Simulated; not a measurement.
# Fe2Rb2S2O2, a composed functional: a self-consistent calculation at fixed positions

Program: an electronic-structure code (development build), plane waves with its own PAW datasets. The cell is a known structure type with other elements put in, at an estimated volume. It was generated, and needn't be a real material.

## Input

Lengths are in Å, energies in eV and positions fractional. Keys for the starting density, mixing and convergence are left out.

```yaml
crystal:
  lattice:
    - [2.052313, 3.554709, 0.0]
    - [-2.052313, 3.554709, 0.0]
    - [0.0, 0.0, 12.415947]
  atoms:
    - { symbol: Fe, position: [0.0, 0.0, 0.44016] }
    - { symbol: Fe, position: [0.0, 0.0, 0.94016] }
    - { symbol: Rb, position: [0.33333, 0.33334, 0.70707] }
    - { symbol: Rb, position: [0.66667, 0.66666, 0.20707] }
    - { symbol: S, position: [0.66667, 0.66666, 0.52821] }
    - { symbol: S, position: [0.33333, 0.33334, 0.02821] }
    - { symbol: O, position: [0.0, 0.0, 0.2756] }
    - { symbol: O, position: [0.0, 0.0, 0.7756] }
kpoints:
  mp_grid: { grid: [5, 5, 2], shift: [0.0, 0.0, 0.5] }
magnetization:
  spin_polarized: false
scf:
  occupations: { method: fermi_dirac }
  lower_state_search: "off"
hamiltonian:
  pseudopotentials: { kind: paw }
  xc: { exchange: { rpw86: 0.77, rpbe: 0.23 }, correlation: pbe }
total_charge: -2
basis:
  ecutwfc: 420
```

## Result

- Free energy: -18554.4584 eV per cell, -2319.3073 eV per atom (its zero depends on the PAW datasets)
- Energy extrapolated to zero smearing: -18554.2247 eV per cell
- Valence electrons: 76
- k-points at the start of the run: 5
- Spin: not polarised

Electrons near each atom are the smooth valence density's integral over a sphere (radii in Å: Fe 1.40, Rb 1.40, S 1.32, O 0.95). The spheres may overlap, only waves up to 11 Å⁻¹ are summed, and the values aren't ionic charges.

| Atom | Electrons |
|---|---|
| Fe 1 | 15.29 |
| Fe 2 | 15.29 |
| Rb 3 | 7.63 |
| Rb 4 | 7.63 |
| S 5 | 5.29 |
| S 6 | 5.29 |
| O 7 | 5.58 |
| O 8 | 5.58 |

Long-wave Fourier components of the smooth valence density, as its integral over the cell times exp(-iG·r), in electrons:

| h k l | d, Å | Re | Im |
|---|---|---|---|
| 0 0 2 | 6.208 | 7.35 | 12.6 |
| 1 1 0 | 3.555 | 26.4 | 0.00 |
| 0 1 0 | 3.555 | 26.4 | 0.00 |
| 1 0 0 | 3.555 | 26.4 | 0.00 |
| 1 1 1 | 3.417 | -7.18 | 3.26 |
| 1 1 -1 | 3.417 | 7.18 | 3.26 |
| 0 1 1 | 3.417 | 7.18 | -3.26 |
| 0 1 -1 | 3.417 | -7.18 | -3.26 |
| 1 0 1 | 3.417 | 7.18 | -3.26 |
| 1 0 -1 | 3.417 | -7.18 | -3.26 |
| 0 0 4 | 3.104 | 17.5 | 21.8 |
| 1 1 2 | 3.085 | 9.23 | 21.9 |
| 1 1 -2 | 3.085 | 9.23 | -21.9 |
| 0 1 2 | 3.085 | 9.23 | 21.9 |

This state isn't known to be the ground state.
